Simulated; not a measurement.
# K4H4O3, r2SCAN: a self-consistent calculation at fixed positions

Program: an electronic-structure code (development build), plane waves with its own PAW datasets. The cell is a crystal's, with a point defect. It was generated, and needn't be a real material.

## Input

Lengths are in Å, energies in eV and positions fractional. Keys for the starting density, mixing and convergence are left out.

```yaml
crystal:
  lattice:
    - [5.988838, 0.066419, 0.002401]
    - [0.044354, 3.922703, -0.009279]
    - [-2.722743, -0.047271, 7.250711]
  atoms:
    - { symbol: K, position: [0.763968, 0.244257, 0.057173] }
    - { symbol: K, position: [0.725393, 0.770285, 0.443843] }
    - { symbol: K, position: [0.239655, 0.739668, 0.937317] }
    - { symbol: K, position: [0.263788, 0.239299, 0.556303] }
    - { symbol: H, position: [0.30409, 0.124228, 0.238178] }
    - { symbol: H, position: [0.195012, 0.635336, 0.262093] }
    - { symbol: H, position: [0.690757, 0.860065, 0.764451] }
    - { symbol: H, position: [0.799777, 0.350753, 0.739326] }
    - { symbol: O, position: [0.051294, 0.764878, 0.283678] }
    - { symbol: O, position: [0.566526, 0.753281, 0.789378] }
    - { symbol: O, position: [0.949253, 0.238662, 0.712792] }
kpoints:
  mp_grid: { grid: [3, 5, 3], shift: [0.5, 0.0, 0.0] }
magnetization:
  spin_polarized: false
scf:
  occupations: { method: fermi_dirac, width: 0.1272 }
  lower_state_search: "off"
hamiltonian:
  pseudopotentials: { kind: paw }
  xc: r2scan
basis:
  ecutwfc: 500
```

## Result

- Free energy: -7943.5538 eV per cell, -722.1413 eV per atom (its zero depends on the PAW datasets)
- Energy extrapolated to zero smearing: -7943.5538 eV per cell
- Valence electrons: 58
- k-points at the start of the run: 23
- Spin: not polarised

Electrons near each atom are the smooth valence density's integral over a sphere (radii in Å: K 1.40, H 0.66, O 0.95). The spheres may overlap, only waves up to 11 Å⁻¹ are summed, and the values aren't ionic charges.

| Atom | Electrons |
|---|---|
| K 1 | 7.86 |
| K 2 | 7.86 |
| K 3 | 7.86 |
| K 4 | 7.88 |
| H 5 | 0.59 |
| H 6 | 0.88 |
| H 7 | 1.15 |
| H 8 | 0.85 |
| O 9 | 5.73 |
| O 10 | 5.85 |
| O 11 | 5.72 |

Long-wave Fourier components of the smooth valence density, as its integral over the cell times exp(-iG·r), in electrons:

| h k l | d, Å | Re | Im |
|---|---|---|---|
| 0 0 1 | 7.252 | -1.28 | 5.69 |
| 1 0 0 | 5.607 | 4.94 | 1.89 |
| 1 0 -1 | 5.459 | -2.35 | 5.66 |
| 0 1 0 | 3.922 | 2.27 | 4.97 |
| 1 0 1 | 3.832 | -0.61 | -3.86 |
| 1 0 -2 | 3.693 | -5.67 | 1.52 |
| 0 0 2 | 3.626 | 0.97 | 2.46 |
| 0 1 -1 | 3.457 | -5.53 | 1.83 |
| 0 1 1 | 3.443 | 3.20 | 0.72 |
| 1 1 0 | 3.243 | 0.78 | -4.16 |
| 1 1 -1 | 3.219 | 5.61 | 1.00 |
| 1 -1 0 | 3.185 | -1.07 | 5.39 |
| 1 -1 -1 | 3.152 | -5.11 | -0.52 |
| 2 0 -1 | 2.992 | 0.98 | -3.00 |

This state isn't known to be the ground state.
